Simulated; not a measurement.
# Cl3Cr, ωPBEh: a self-consistent calculation at fixed positions

Program: an electronic-structure code (development build), plane waves with its own PAW datasets. The cell is a known structure type with other elements put in, at an estimated volume. It was generated, and needn't be a real material.

## Input

Lengths are in Å, energies in eV and positions fractional. Keys for the starting density, mixing and convergence are left out.

```yaml
crystal:
  lattice:
    - [3.50092258, 0.0, 0.0]
    - [-1.7504618, 3.03188952, 0.0]
    - [0.0, 0.0, 8.57348238]
  atoms:
    - { symbol: Cl, position: [0.0, 0.0, 0.0] }
    - { symbol: Cl, position: [0.33333, 0.66667, 0.33333] }
    - { symbol: Cl, position: [0.66667, 0.33333, 0.66667] }
    - { symbol: Cr, position: [0.0, 0.0, 0.5], spin: 3.0 }
kpoints:
  mp_grid: { grid: [4, 4, 1], shift: [0, 0, 0] }
magnetization:
  spin_polarized: true
scf:
  occupations: { method: methfessel_paxton, width: 0.0643 }
  lower_state_search: full
hamiltonian:
  pseudopotentials: { kind: paw }
  xc: wpbeh
basis:
  ecutwfc: 420
```

## Result

The hybrid ran on the mesh above. Its free energy and density were then corrected to a 6×6×2 mesh, by adding the change that a PBE run showed between the two meshes.

- Free energy: -6622.8043 eV per cell, -1655.7011 eV per atom (its zero depends on the PAW datasets)
- Valence electrons: 35
- Spin: collinear
- Total spin moment of the cell: about 3.0 μB

Electrons near each atom are the smooth valence density's integral over a sphere (radii in Å: Cl 1.28, Cr 1.40). The spheres may overlap, only waves up to 11 Å⁻¹ are summed, and the values aren't ionic charges. The spin moments are the program's own, from other spheres that don't overlap.

| Atom | Electrons | Spin moment, μB |
|---|---|---|
| Cl 1 | 5.92 | -0.73 |
| Cl 2 | 6.26 | -0.01 |
| Cl 3 | 6.26 | -0.01 |
| Cr 4 | 13.01 | 3.36 |

Long-wave Fourier components of the smooth valence density, as its integral over the cell times exp(-iG·r), in electrons:

| h k l | d, Å | Re | Im |
|---|---|---|---|
| 0 0 1 | 8.573 | -12.9 | 0.00 |
| 0 0 2 | 4.287 | 11.2 | 0.00 |
| 0 1 0 | 3.032 | 9.35 | 0.00 |
| 1 0 0 | 3.032 | 9.35 | 0.00 |
| 1 -1 0 | 3.032 | 9.36 | 0.00 |
| 0 1 1 | 2.858 | 0.68 | 0.00 |
| 0 1 -1 | 2.858 | -8.98 | 0.00 |
| 1 0 1 | 2.858 | -8.98 | 0.00 |
| 1 0 -1 | 2.858 | 0.68 | 0.00 |
| 1 -1 1 | 2.858 | 0.72 | 0.00 |
| 1 -1 -1 | 2.858 | -9.04 | 0.00 |
| 0 0 3 | 2.858 | 0.50 | 0.00 |
| 0 1 2 | 2.475 | 7.93 | 0.00 |
| 0 1 -2 | 2.475 | 15.5 | 0.00 |

This state isn't known to be the ground state.
